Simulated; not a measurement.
# Eu, RPBE +U: a self-consistent calculation at fixed positions

Program: an electronic-structure code (development build), plane waves with its own PAW datasets. The system is an isolated atom, molecule or cluster in a periodic box.

## Input

Lengths are in Å, energies in eV and positions fractional. Keys for the starting density, mixing and convergence are left out.

```yaml
crystal:
  lattice:
    - [8.741558, 0.0, 0.0]
    - [0.0, 9.696191, 0.0]
    - [0.0, 0.0, 9.269176]
  atoms:
    - { symbol: Eu, position: [0.686127, 0.352846, 0.269919] }
kpoints:
  mp_grid: { grid: [1, 1, 1], shift: [0.0, 0.0, 0.0] }
magnetization:
  spin_polarized: false
scf:
  occupations: { method: cold, width: 0.1434 }
hamiltonian:
  pseudopotentials: { kind: paw }
  xc: rpbe
  hubbard:
    projectors: all-electron-ortho-atomic
    sites: [{ species: Eu, l: f, u_eff: 4.91 }]
basis:
  ecutwfc: 420
```

## Result

- Free energy: -8766.8636 eV per cell, -8766.8636 eV per atom (its zero depends on the PAW datasets)
- Energy extrapolated to zero smearing: -8766.8479 eV per cell
- Valence electrons: 17
- k-points at the start of the run: 1 (the crystal's symmetry wasn't imposed)
- Spin: not polarised

Electrons near each atom are the smooth valence density's integral over a sphere (radii in Å: Eu 1.40). The spheres may overlap, only waves up to 11 Å⁻¹ are summed, and the values aren't ionic charges.

| Atom | Electrons |
|---|---|
| Eu 1 | 14.65 |

Eigenvalues of the Hubbard occupation matrices (for one spin):

- Eu 1 4f: 0.00 0.00 0.00 0.50 1.00 1.00 1.00

Long-wave Fourier components of the smooth valence density, as its integral over the cell times exp(-iG·r), in electrons:

| h k l | d, Å | Re | Im |
|---|---|---|---|
| 0 1 0 | 9.696 | -9.44 | -12.5 |
| 0 0 1 | 9.269 | -1.94 | -15.4 |
| 1 0 0 | 8.742 | -6.01 | 14.2 |
| 0 1 1 | 6.700 | -10.4 | 10.1 |
| 0 1 -1 | 6.700 | 12.6 | -7.23 |
| 1 1 0 | 6.493 | 14.0 | -3.49 |
| 1 -1 0 | 6.493 | -7.19 | -12.5 |
| 1 0 1 | 6.360 | 13.8 | 3.90 |
| 1 0 -1 | 6.360 | -12.4 | -7.19 |
| 1 1 1 | 5.318 | -4.88 | -12.6 |
| 1 1 -1 | 5.318 | 1.61 | 13.4 |
| 1 -1 1 | 5.318 | -10.8 | 8.15 |
| 1 -1 -1 | 5.318 | 12.4 | -5.23 |
| 0 2 0 | 4.848 | -3.58 | 12.5 |

A later search on this cell and these settings reached a state 27 meV per atom lower, so the state above isn't the ground state.
